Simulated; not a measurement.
# Co2C2O6, LDA +U: a self-consistent calculation at fixed positions

Program: an electronic-structure code (development build), plane waves with its own PAW datasets. The cell matches entry 9000101 of the Crystallography Open Database, at 0.997 times its volume per atom.

## Input

Lengths are in Å, energies in eV and positions fractional. Keys for the starting density, mixing and convergence are left out.

```yaml
crystal:
  lattice:
    - [2.32642868, 1.34316658, 4.98038832]
    - [-2.32642868, 1.34316658, 4.98038832]
    - [0.0, -2.68633316, 4.98038832]
  atoms:
    - { symbol: Co, position: [0.0, 0.0, 0.0] }
    - { symbol: Co, position: [0.5, 0.5, 0.5] }
    - { symbol: C, position: [0.25, 0.25, 0.25] }
    - { symbol: C, position: [0.75, 0.75, 0.75] }
    - { symbol: O, position: [0.5261, 0.9739, 0.25] }
    - { symbol: O, position: [0.25, 0.5261, 0.9739] }
    - { symbol: O, position: [0.9739, 0.25, 0.5261] }
    - { symbol: O, position: [0.4739, 0.0261, 0.75] }
    - { symbol: O, position: [0.75, 0.4739, 0.0261] }
    - { symbol: O, position: [0.0261, 0.75, 0.4739] }
kpoints:
  mp_grid: { grid: [5, 5, 5], shift: [0.5, 0.5, 0.5] }
magnetization:
  spin_polarized: false
scf:
  occupations: { method: fermi_dirac }
  lower_state_search: "off"
hamiltonian:
  pseudopotentials: { kind: paw }
  xc: lda
  hubbard:
    projectors: all-electron-ortho-atomic
    sites: [{ species: Co, l: d, u: 7.67, j: 0.95 }]
basis:
  ecutwfc: 420
```

## Result

- Free energy: -13930.4814 eV per cell, -1393.0481 eV per atom (its zero depends on the PAW datasets)
- Energy extrapolated to zero smearing: -13930.3311 eV per cell
- Valence electrons: 78
- k-points at the start of the run: 19
- Spin: not polarised

Electrons near each atom are the smooth valence density's integral over a sphere (radii in Å: Co 1.39, C 1.06, O 0.95). The spheres may overlap, only waves up to 11 Å⁻¹ are summed, and the values aren't ionic charges.

| Atom | Electrons |
|---|---|
| Co 1 | 16.51 |
| Co 2 | 16.51 |
| C 3 | 5.95 |
| C 4 | 5.95 |
| O 5 | 5.93 |
| O 6 | 5.93 |
| O 7 | 5.93 |
| O 8 | 5.93 |
| O 9 | 5.93 |
| O 10 | 5.93 |

Eigenvalues of the Hubbard occupation matrices (for one spin):

- Co 1 3d: 0.39 0.39 0.99 0.99 0.99
- Co 2 3d: 0.39 0.39 0.99 0.99 0.99

Long-wave Fourier components of the smooth valence density, as its integral over the cell times exp(-iG·r), in electrons:

| h k l | d, Å | Re | Im |
|---|---|---|---|
| 1 1 0 | 3.546 | 15.7 | 0.00 |
| 0 1 1 | 3.546 | 15.7 | 0.00 |
| 1 0 1 | 3.546 | 15.7 | 0.00 |
| 1 2 1 | 2.739 | 32.9 | 0.00 |
| 2 1 1 | 2.739 | 32.9 | 0.00 |
| 1 1 2 | 2.739 | 32.9 | 0.00 |
| 2 2 2 | 2.490 | -3.68 | 0.00 |
| 0 1 -1 | 2.326 | 15.2 | 0.00 |
| 1 0 -1 | 2.326 | 15.2 | 0.00 |
| 1 -1 0 | 2.326 | 15.2 | 0.00 |
| 1 2 0 | 2.108 | -14.7 | 0.00 |
| 2 1 0 | 2.108 | 14.7 | 0.00 |
| 0 1 2 | 2.108 | -14.7 | 0.00 |
| 1 0 2 | 2.108 | 14.7 | 0.00 |

A later search on this cell and these settings reached a state 6.4 meV per atom lower, so the state above isn't the ground state.
